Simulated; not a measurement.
# BeB, revPBE: a self-consistent calculation at fixed positions

Program: an electronic-structure code (development build), plane waves with its own PAW datasets. The cell is a crystal's, with a point defect. It was generated, and needn't be a real material.

## Input

Lengths are in Å, energies in eV and positions fractional. Keys for the starting density, mixing and convergence are left out.

```yaml
crystal:
  lattice:
    - [0.040597, 2.371534, 2.417393]
    - [2.272655, 0.073087, 2.384903]
    - [2.325184, 2.391573, 0.020558]
  atoms:
    - { symbol: Be, position: [0.246401, 0.261024, 0.244847] }
    - { symbol: B, position: [0.007106, 0.993478, 0.016322] }
kpoints:
  mp_grid: { grid: [7, 7, 7], shift: [0.0, 0.5, 0.5] }
magnetization:
  spin_polarized: false
scf:
  occupations: { method: fermi_dirac }
  lower_state_search: "off"
hamiltonian:
  pseudopotentials: { kind: paw }
  xc: revpbe
basis:
  ecutwfc: 420
```

## Result

- Free energy: -247.0162 eV per cell, -123.5081 eV per atom (its zero depends on the PAW datasets)
- Energy extrapolated to zero smearing: -246.9959 eV per cell
- Valence electrons: 5
- k-points at the start of the run: 172
- Spin: not polarised

Electrons near each atom are the smooth valence density's integral over a sphere (radii in Å: Be 1.31, B 1.15). The spheres may overlap, only waves up to 11 Å⁻¹ are summed, and the values aren't ionic charges.

| Atom | Electrons |
|---|---|
| Be 1 | 1.97 |
| B 2 | 2.44 |

Long-wave Fourier components of the smooth valence density, as its integral over the cell times exp(-iG·r), in electrons:

| h k l | d, Å | Re | Im |
|---|---|---|---|
| 1 1 1 | 2.750 | 1.07 | 0.25 |
| 0 0 1 | 2.720 | 1.09 | -0.48 |
| 1 0 0 | 2.685 | 1.05 | -0.39 |
| 0 1 0 | 2.637 | 0.93 | -0.24 |
| 1 1 0 | 2.390 | 0.56 | 0.04 |
| 1 0 1 | 2.343 | 0.53 | -0.14 |
| 0 1 1 | 2.277 | 0.52 | -0.02 |
| 2 1 1 | 1.692 | 0.10 | -0.02 |
| 1 1 2 | 1.667 | 0.12 | -0.04 |
| 0 1 -1 | 1.655 | 0.09 | 0.03 |
| 1 0 -1 | 1.654 | 0.14 | 0.01 |
| 1 2 1 | 1.644 | 0.05 | 0.00 |
| 1 -1 0 | 1.601 | 0.07 | -0.02 |
| 2 2 1 | 1.444 | -0.02 | 0.09 |

This state isn't known to be the ground state.
